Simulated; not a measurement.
# P4W2, a composed functional: a self-consistent calculation at fixed positions

Program: an electronic-structure code (development build), plane waves with its own PAW datasets. The cell matches entry 1537273 of the Crystallography Open Database, at 1.039 times its volume per atom.

## Input

Lengths are in Å, energies in eV and positions fractional. Keys for the starting density, mixing and convergence are left out.

```yaml
crystal:
  lattice:
    - [1.60268276, 5.65129368, 0.0]
    - [1.60268276, -5.65129368, 0.0]
    - [0.0, 0.0, -5.03678594]
  atoms:
    - { symbol: P, position: [0.4299, 0.5701, 0.8833] }
    - { symbol: P, position: [0.5701, 0.4299, 0.3833] }
    - { symbol: P, position: [0.298, 0.702, 0.1997] }
    - { symbol: P, position: [0.702, 0.298, 0.6997] }
    - { symbol: W, position: [0.09314, 0.90686, 0.0] }
    - { symbol: W, position: [0.90686, 0.09314, 0.5] }
kpoints:
  mp_grid: { grid: [6, 6, 4], shift: [0.5, 0.5, 0.5] }
magnetization:
  spin_polarized: false
scf:
  occupations: { method: gaussian, width: 0.2774 }
  lower_state_search: "off"
hamiltonian:
  pseudopotentials: { kind: paw }
  xc: { exchange: r2scan, correlation: pbesol }
basis:
  ecutwfc: 500
```

## Result

- Free energy: -23868.5063 eV per cell, -3978.0844 eV per atom (its zero depends on the PAW datasets)
- Energy extrapolated to zero smearing: -23868.4849 eV per cell
- Valence electrons: 48
- k-points at the start of the run: 24
- Spin: not polarised

Electrons near each atom are the smooth valence density's integral over a sphere (radii in Å: P 1.39, W 1.40). The spheres may overlap, only waves up to 11 Å⁻¹ are summed, and the values aren't ionic charges.

| Atom | Electrons |
|---|---|
| P 1 | 5.09 |
| P 2 | 5.09 |
| P 3 | 4.91 |
| P 4 | 4.91 |
| W 5 | 12.63 |
| W 6 | 12.63 |

Long-wave Fourier components of the smooth valence density, as its integral over the cell times exp(-iG·r), in electrons:

| h k l | d, Å | Re | Im |
|---|---|---|---|
| 1 -1 0 | 5.651 | 7.53 | 0.00 |
| 1 -1 1 | 3.760 | 0.16 | -12.9 |
| 1 -1 -1 | 3.760 | -0.16 | -12.9 |
| 0 1 0 | 3.084 | 8.25 | 0.00 |
| 1 0 0 | 3.084 | 8.25 | 0.00 |
| 2 -2 0 | 2.826 | -9.01 | 0.00 |
| 0 1 1 | 2.630 | 1.55 | 8.51 |
| 0 1 -1 | 2.630 | -1.55 | 8.51 |
| 1 0 1 | 2.630 | -1.55 | -8.51 |
| 1 0 -1 | 2.630 | 1.55 | -8.51 |
| 0 0 2 | 2.518 | 10.0 | 0.88 |
| 2 -2 1 | 2.464 | -3.27 | -7.07 |
| 2 -2 -1 | 2.464 | 3.27 | -7.07 |
| 1 -2 0 | 2.441 | -1.00 | 0.00 |

This state isn't known to be the ground state.
